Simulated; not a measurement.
# SnHgK2Se4, BLYP: a self-consistent calculation at fixed positions

Program: an electronic-structure code (development build), plane waves with its own PAW datasets. The cell is a slab in vacuum. It was generated, and needn't be a real material.

## Input

Lengths are in Å, energies in eV and positions fractional. Keys for the starting density, mixing and convergence are left out.

```yaml
crystal:
  lattice:
    - [6.468995, 0.0, 0.0]
    - [-1.730777, -6.247626, 0.0]
    - [0.0, 0.0, 20.38994183]
  atoms:
    - { symbol: Sn, position: [0.911781, 0.127586, 0.43233116] }
    - { symbol: Hg, position: [0.674972, 0.311294, 0.56218502] }
    - { symbol: K, position: [0.4219, 0.6012, 0.44892349] }
    - { symbol: K, position: [0.182721, 0.804771, 0.56272934] }
    - { symbol: Se, position: [0.540593, 0.139577, 0.44829715] }
    - { symbol: Se, position: [0.933386, 0.717524, 0.41687221] }
    - { symbol: Se, position: [0.054002, 0.254461, 0.54041456] }
    - { symbol: Se, position: [0.662324, 0.707191, 0.5831278] }
kpoints:
  mp_grid: { grid: [3, 3, 1], shift: [0.5, 0.0, 0.0] }
magnetization:
  spin_polarized: false
scf:
  occupations: { method: gaussian, width: 0.0238 }
  lower_state_search: "off"
hamiltonian:
  pseudopotentials: { kind: paw }
  xc: blyp
efield:
  axis: 3
  dipole_correction: true
basis:
  ecutwfc: 420
```

## Result

- Free energy: -44892.1459 eV per cell, -5611.5182 eV per atom (its zero depends on the PAW datasets)
- Energy extrapolated to zero smearing: -44892.1441 eV per cell
- Valence electrons: 116
- k-points at the start of the run: 5
- Spin: not polarised

Electrons near each atom are the smooth valence density's integral over a sphere (radii in Å: Sn 1.40, Hg 1.40, K 1.40, Se 1.40). The spheres may overlap, only waves up to 11 Å⁻¹ are summed, and the values aren't ionic charges.

| Atom | Electrons |
|---|---|
| Sn 1 | 12.29 |
| Hg 2 | 18.60 |
| K 3 | 7.86 |
| K 4 | 7.83 |
| Se 5 | 15.09 |
| Se 6 | 14.84 |
| Se 7 | 15.10 |
| Se 8 | 14.88 |

Long-wave Fourier components of the smooth valence density, as its integral over the cell times exp(-iG·r), in electrons:

| h k l | d, Å | Re | Im |
|---|---|---|---|
| 0 0 1 | 20.390 | -105 | 1.38 |
| 0 0 2 | 10.195 | 76.0 | -2.66 |
| 0 0 3 | 6.797 | -37.0 | 3.72 |
| 0 1 0 | 6.248 | 0.13 | -10.6 |
| 1 0 0 | 6.234 | 3.85 | 28.9 |
| 0 1 1 | 5.973 | 1.10 | 5.42 |
| 0 1 -1 | 5.973 | -2.03 | 18.6 |
| 1 0 1 | 5.962 | -5.94 | -31.5 |
| 1 0 -1 | 5.962 | -0.37 | -18.6 |
| 0 1 2 | 5.327 | -1.89 | -3.70 |
| 0 1 -2 | 5.327 | 4.44 | -27.2 |
| 1 0 2 | 5.319 | 6.00 | 24.5 |
| 1 0 -2 | 5.319 | -3.22 | 5.25 |
| 1 -1 0 | 5.154 | -1.12 | -4.92 |

This state isn't known to be the ground state.
